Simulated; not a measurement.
# S4Nb2Sn2, RPBE with spin-orbit coupling: a self-consistent calculation at fixed positions

Program: an electronic-structure code (development build), plane waves with its own PAW datasets. The cell is strained, with displaced atoms. It was generated, and needn't be a real material.

## Input

Lengths are in Å, energies in eV and positions fractional. Keys for the starting density, mixing and convergence are left out.

```yaml
crystal:
  lattice:
    - [3.434988, -0.037388, -0.034224]
    - [-1.749873, 2.925361, -0.01766]
    - [-0.17884, -0.209812, 17.707638]
  atoms:
    - { symbol: S, position: [0.044357, 0.932045, 0.16344] }
    - { symbol: S, position: [0.996931, 0.997169, 0.674734] }
    - { symbol: S, position: [0.00305, 0.931739, 0.326003] }
    - { symbol: S, position: [0.034114, 0.050362, 0.868919] }
    - { symbol: Nb, position: [0.370285, 0.659519, 0.255937] }
    - { symbol: Nb, position: [0.726063, 0.382303, 0.751767] }
    - { symbol: Sn, position: [0.016074, 0.023961, 0.006781] }
    - { symbol: Sn, position: [0.987206, 0.931069, 0.510297] }
kpoints:
  mp_grid: { grid: [6, 6, 1], shift: [0.0, 0.5, 0.0] }
magnetization:
  noncollinear: true
  spin_orbit: true
scf:
  occupations: { method: fermi_dirac, width: 0.0322 }
hamiltonian:
  pseudopotentials: { kind: paw_fr }
  xc: rpbe
basis:
  ecutwfc: 420
```

## Result

- Free energy: -24816.3897 eV per cell, -3102.0487 eV per atom (its zero depends on the PAW datasets)
- Energy extrapolated to zero smearing: -24816.3839 eV per cell
- Valence electrons: 78
- k-points at the start of the run: 18
- Spin: spinor wavefunctions, with every site's spin moment under 0.01 μB

Electrons near each atom are the smooth valence density's integral over a sphere (radii in Å: S 1.32, Nb 1.40, Sn 1.40). The spheres may overlap, only waves up to 11 Å⁻¹ are summed, and the values aren't ionic charges.

| Atom | Electrons |
|---|---|
| S 1 | 5.43 |
| S 2 | 5.63 |
| S 3 | 5.77 |
| S 4 | 5.29 |
| Nb 5 | 11.73 |
| Nb 6 | 11.36 |
| Sn 7 | 12.14 |
| Sn 8 | 12.03 |

Long-wave Fourier components of the smooth valence density, as the integral over the cell of the density times exp(-iG·r), in electrons:

| h k l | d, Å | Re | Im |
|---|---|---|---|
| 0 0 1 | 17.701 | 1.34 | -0.40 |
| 0 0 2 | 8.851 | -7.37 | -0.95 |
| 0 0 3 | 5.900 | 1.86 | 3.41 |
| 0 0 4 | 4.425 | 29.9 | -3.45 |
| 0 0 5 | 3.540 | -6.03 | 1.38 |
| 1 -1 0 | 2.986 | 19.7 | -3.96 |
| 0 0 6 | 2.950 | 10.2 | -5.59 |
| 1 -1 -1 | 2.947 | -8.48 | 4.20 |
| 1 -1 1 | 2.942 | 10.5 | 1.13 |
| 1 0 0 | 2.928 | 20.1 | 0.29 |
| 0 1 0 | 2.905 | 15.9 | 4.64 |
| 1 0 -1 | 2.902 | 12.3 | -5.25 |
| 0 1 -1 | 2.878 | -10.5 | -3.98 |
| 1 0 1 | 2.875 | -10.7 | 1.46 |

This state isn't known to be the ground state.
